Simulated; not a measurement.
# Pb6FeSb2, PBE: a self-consistent calculation at fixed positions

Program: an electronic-structure code (development build), plane waves with its own PAW datasets. The cell is a known structure type with other elements put in, then strained and with its atoms displaced. It was generated, and needn't be a real material.

## Input

Lengths are in Å, energies in eV and positions fractional. Keys for the starting density, mixing and convergence are left out.

```yaml
crystal:
  lattice:
    - [8.283109, 0.005556, 0.009838]
    - [-4.136743, 7.150558, 0.000422]
    - [0.005057, 0.00317, 4.243201]
  atoms:
    - { symbol: Pb, position: [0.160274, 0.968532, 0.974169] }
    - { symbol: Pb, position: [0.709902, 0.683466, 0.988651] }
    - { symbol: Pb, position: [0.977234, 0.187166, 0.968397] }
    - { symbol: Pb, position: [0.647225, 0.043549, 0.484603] }
    - { symbol: Pb, position: [0.366734, 0.330903, 0.499302] }
    - { symbol: Pb, position: [0.958807, 0.557571, 0.583486] }
    - { symbol: Fe, position: [0.990781, 0.019798, 0.450787] }
    - { symbol: Sb, position: [0.368287, 0.685749, 0.016216] }
    - { symbol: Sb, position: [0.637241, 0.301096, 0.050005] }
kpoints:
  mp_grid: { grid: [3, 3, 4], shift: [0.0, 0.0, 0.0] }
magnetization:
  spin_polarized: false
scf:
  occupations: { method: fermi_dirac }
  lower_state_search: "off"
hamiltonian:
  pseudopotentials: { kind: paw }
  xc: pbe
basis:
  ecutwfc: 420
```

## Result

- Free energy: -88884.3350 eV per cell, -9876.0372 eV per atom (its zero depends on the PAW datasets)
- Energy extrapolated to zero smearing: -88884.2191 eV per cell
- Valence electrons: 130
- k-points at the start of the run: 19
- Spin: not polarised

Electrons near each atom are the smooth valence density's integral over a sphere (radii in Å: Pb 1.40, Fe 1.40, Sb 1.40). The spheres may overlap, only waves up to 11 Å⁻¹ are summed, and the values aren't ionic charges.

| Atom | Electrons |
|---|---|
| Pb 1 | 12.12 |
| Pb 2 | 12.06 |
| Pb 3 | 12.20 |
| Pb 4 | 12.04 |
| Pb 5 | 11.99 |
| Pb 6 | 11.93 |
| Fe 7 | 15.68 |
| Sb 8 | 12.98 |
| Sb 9 | 13.17 |

Long-wave Fourier components of the smooth valence density, as its integral over the cell times exp(-iG·r), in electrons:

| h k l | d, Å | Re | Im |
|---|---|---|---|
| 1 0 0 | 7.173 | 9.09 | 8.23 |
| 1 -1 0 | 7.164 | 14.1 | -0.54 |
| 0 1 0 | 7.153 | 11.6 | -9.62 |
| 0 0 1 | 4.243 | 10.0 | -0.49 |
| 2 -1 0 | 4.141 | 14.5 | -9.66 |
| 1 1 0 | 4.135 | 21.7 | -2.68 |
| 1 -2 0 | 4.130 | 16.5 | 11.0 |
| 1 0 1 | 3.656 | -8.53 | 5.30 |
| 1 -1 1 | 3.653 | -0.58 | -4.59 |
| 0 1 1 | 3.652 | -11.3 | 5.28 |
| 1 -1 -1 | 3.649 | -4.18 | 1.74 |
| 1 0 -1 | 3.647 | -12.0 | -6.86 |
| 0 1 -1 | 3.647 | -4.08 | 16.4 |
| 2 0 0 | 3.586 | 11.4 | -3.60 |

This state isn't known to be the ground state.
